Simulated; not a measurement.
# AgY, HSE06: a self-consistent calculation at fixed positions

Program: an electronic-structure code (development build), plane waves with its own PAW datasets. The cell is a known structure type with other elements put in, at an estimated volume. It was generated, and needn't be a real material.

## Input

Lengths are in Å, energies in eV and positions fractional. Keys for the starting density, mixing and convergence are left out.

```yaml
crystal:
  lattice:
    - [3.670271, 0.0, 0.0]
    - [0.0, 3.670271, 0.0]
    - [0.0, 0.0, 3.670271]
  atoms:
    - { symbol: Ag, position: [0.0, 0.0, 0.0] }
    - { symbol: "Y", position: [0.5, 0.5, 0.5] }
kpoints:
  mp_grid: { grid: [3, 3, 3], shift: [0, 0, 0] }
magnetization:
  spin_polarized: false
scf:
  occupations: { method: fermi_dirac }
hamiltonian:
  pseudopotentials: { kind: paw }
  xc: hse06
basis:
  ecutwfc: 420
```

## Result

The hybrid ran on the mesh above. Its free energy and density were then corrected to a 5×5×5 mesh, by adding the change that a PBE run showed between the two meshes.

- Free energy: -11445.4930 eV per cell, -5722.7465 eV per atom (its zero depends on the PAW datasets)
- Valence electrons: 30
- k-points at the start of the run: 4
- Spin: not polarised

Electrons near each atom are the smooth valence density's integral over a sphere (radii in Å: Ag 1.40, Y 1.40). The spheres may overlap, only waves up to 11 Å⁻¹ are summed, and the values aren't ionic charges.

| Atom | Electrons |
|---|---|
| Ag 1 | 18.14 |
| Y 2 | 8.72 |

Long-wave Fourier components of the smooth valence density, as its integral over the cell times exp(-iG·r), in electrons:

| h k l | d, Å | Re | Im |
|---|---|---|---|
| 0 0 1 | 3.670 | 8.06 | 0.00 |
| 0 1 0 | 3.670 | 8.06 | 0.00 |
| 1 0 0 | 3.670 | 8.06 | 0.00 |
| 0 1 1 | 2.595 | 15.5 | 0.00 |
| 0 1 -1 | 2.595 | 15.5 | 0.00 |
| 1 0 1 | 2.595 | 15.5 | 0.00 |
| 1 0 -1 | 2.595 | 15.5 | 0.00 |
| 1 1 0 | 2.595 | 15.5 | 0.00 |
| 1 -1 0 | 2.595 | 15.5 | 0.00 |
| 1 1 1 | 2.119 | 5.67 | 0.00 |
| 1 1 -1 | 2.119 | 5.67 | 0.00 |
| 1 -1 1 | 2.119 | 5.67 | 0.00 |
| 1 -1 -1 | 2.119 | 5.67 | 0.00 |
| 0 0 2 | 1.835 | 9.67 | 0.00 |

This state isn't known to be the ground state.
